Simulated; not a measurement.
# Rh4Si4, PBE: a self-consistent calculation at fixed positions

Program: an electronic-structure code (development build), plane waves with its own PAW datasets. The cell is a known structure type with other elements put in, then strained and with its atoms displaced. It was generated, and needn't be a real material.

## Input

Lengths are in Å, energies in eV and positions fractional. Keys for the starting density, mixing and convergence are left out.

```yaml
crystal:
  lattice:
    - [5.604673, 0.004929, -0.000737]
    - [0.002857, 3.244386, 0.002822]
    - [-0.000833, 0.0055, 6.329808]
  atoms:
    - { symbol: Rh, position: [0.468712, 0.660092, 0.193712], spin: 1.0 }
    - { symbol: Rh, position: [0.032073, 0.771499, 0.322873], spin: 1.0 }
    - { symbol: Rh, position: [0.474647, 0.258875, 0.839176], spin: 1.0 }
    - { symbol: Rh, position: [0.029097, 0.208063, 0.692873], spin: 1.0 }
    - { symbol: Si, position: [0.295428, 0.180795, 0.458743] }
    - { symbol: Si, position: [0.835868, 0.267994, 0.070728] }
    - { symbol: Si, position: [0.713197, 0.785197, 0.56716] }
    - { symbol: Si, position: [0.197894, 0.736497, 0.916194] }
kpoints:
  mp_grid: { grid: [3, 6, 3], shift: [0.0, 0.5, 0.5] }
magnetization:
  spin_polarized: true
scf:
  occupations: { method: fermi_dirac }
hamiltonian:
  pseudopotentials: { kind: paw }
  xc: pbe
basis:
  ecutwfc: 420
```

## Result

- Free energy: -28158.2221 eV per cell, -3519.7778 eV per atom (its zero depends on the PAW datasets)
- Energy extrapolated to zero smearing: -28158.1578 eV per cell
- Valence electrons: 84
- k-points at the start of the run: 27
- Spin: collinear, with every site's spin moment under 0.01 μB

Electrons near each atom are the smooth valence density's integral over a sphere (radii in Å: Rh 1.40, Si 1.40). The spheres may overlap, only waves up to 11 Å⁻¹ are summed, and the values aren't ionic charges.

| Atom | Electrons |
|---|---|
| Rh 1 | 16.49 |
| Rh 2 | 16.73 |
| Rh 3 | 16.64 |
| Rh 4 | 16.91 |
| Si 5 | 4.31 |
| Si 6 | 3.41 |
| Si 7 | 3.44 |
| Si 8 | 4.21 |

Long-wave Fourier components of the smooth valence density, as its integral over the cell times exp(-iG·r), in electrons:

| h k l | d, Å | Re | Im |
|---|---|---|---|
| 0 0 1 | 6.330 | 0.96 | -0.12 |
| 1 0 0 | 5.605 | 0.81 | -11.2 |
| 1 0 -1 | 4.197 | -19.0 | -1.52 |
| 1 0 1 | 4.196 | -19.7 | 1.49 |
| 0 1 0 | 3.244 | -1.60 | -1.39 |
| 0 0 2 | 3.165 | -25.4 | 4.22 |
| 0 1 1 | 2.889 | 29.5 | 2.49 |
| 0 1 -1 | 2.885 | -38.7 | -9.48 |
| 1 1 0 | 2.810 | 9.91 | 1.89 |
| 1 -1 0 | 2.806 | 9.40 | -1.47 |
| 2 0 0 | 2.802 | 35.0 | -0.22 |
| 1 0 -2 | 2.756 | -4.15 | 5.91 |
| 1 0 2 | 2.756 | 1.05 | 3.35 |
| 1 1 1 | 2.570 | 4.11 | -6.90 |

This state isn't known to be the ground state.
